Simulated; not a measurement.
# HF2Na, a composed functional: a self-consistent calculation at fixed positions

Program: an electronic-structure code (development build), plane waves with its own PAW datasets. The cell is strained, with displaced atoms. It was generated, and needn't be a real material.

## Input

Lengths are in Å, energies in eV and positions fractional. Keys for the starting density, mixing and convergence are left out.

```yaml
crystal:
  lattice:
    - [1.660945, 2.853215, -0.010919]
    - [-1.76639, 2.914094, -0.0396]
    - [0.072987, -1.960914, 4.688476]
  atoms:
    - { symbol: H, position: [0.509534, 0.508737, 0.515378] }
    - { symbol: F, position: [0.392337, 0.431855, 0.275167] }
    - { symbol: F, position: [0.58781, 0.562954, 0.743563] }
    - { symbol: Na, position: [0.021218, 0.008832, 0.987474] }
kpoints:
  mp_grid: { grid: [4, 4, 3], shift: [0, 0, 0] }
magnetization:
  spin_polarized: false
scf:
  occupations: { method: fermi_dirac, width: 0.0354 }
hamiltonian:
  pseudopotentials: { kind: paw }
  xc:
    exchange: pbe
    correlation: pbe
    exx: { coeff: 0.427, omega: 0.125 }
basis:
  ecutwfc: 420
```

## Result

The hybrid ran on the mesh above. Its free energy and density were then corrected to a 6×6×4 mesh, by adding the change that a PBE run showed between the two meshes.

- Free energy: -3122.1786 eV per cell, -780.5446 eV per atom (its zero depends on the PAW datasets)
- Valence electrons: 24
- k-points at the start of the run: 26
- Spin: not polarised

Electrons near each atom are the smooth valence density's integral over a sphere (radii in Å: H 0.66, F 0.96, Na 1.40). The spheres may overlap, only waves up to 11 Å⁻¹ are summed, and the values aren't ionic charges.

| Atom | Electrons |
|---|---|
| H 1 | 1.04 |
| F 2 | 6.85 |
| F 3 | 6.88 |
| Na 4 | 8.42 |

Long-wave Fourier components of the smooth valence density, as its integral over the cell times exp(-iG·r), in electrons:

| h k l | d, Å | Re | Im |
|---|---|---|---|
| 0 0 1 | 4.671 | 5.70 | 0.70 |
| 0 1 0 | 2.913 | -3.88 | -0.51 |
| 1 0 0 | 2.842 | -2.75 | -1.40 |
| 1 1 -1 | 2.832 | -3.76 | -3.06 |
| 0 1 -1 | 2.774 | 12.0 | -0.46 |
| 1 0 -1 | 2.674 | 13.4 | -0.50 |
| 1 1 0 | 2.650 | 12.0 | -0.81 |
| 0 0 2 | 2.335 | -3.03 | 1.97 |
| 0 1 1 | 2.250 | 3.33 | 0.20 |
| 1 1 -2 | 2.244 | 2.76 | -2.53 |
| 1 0 1 | 2.239 | 1.65 | -0.38 |
| 0 1 -2 | 2.069 | 11.9 | -0.30 |
| 1 0 -2 | 2.010 | 10.4 | -0.60 |
| 1 1 1 | 1.993 | 11.5 | -0.39 |

This state isn't known to be the ground state.
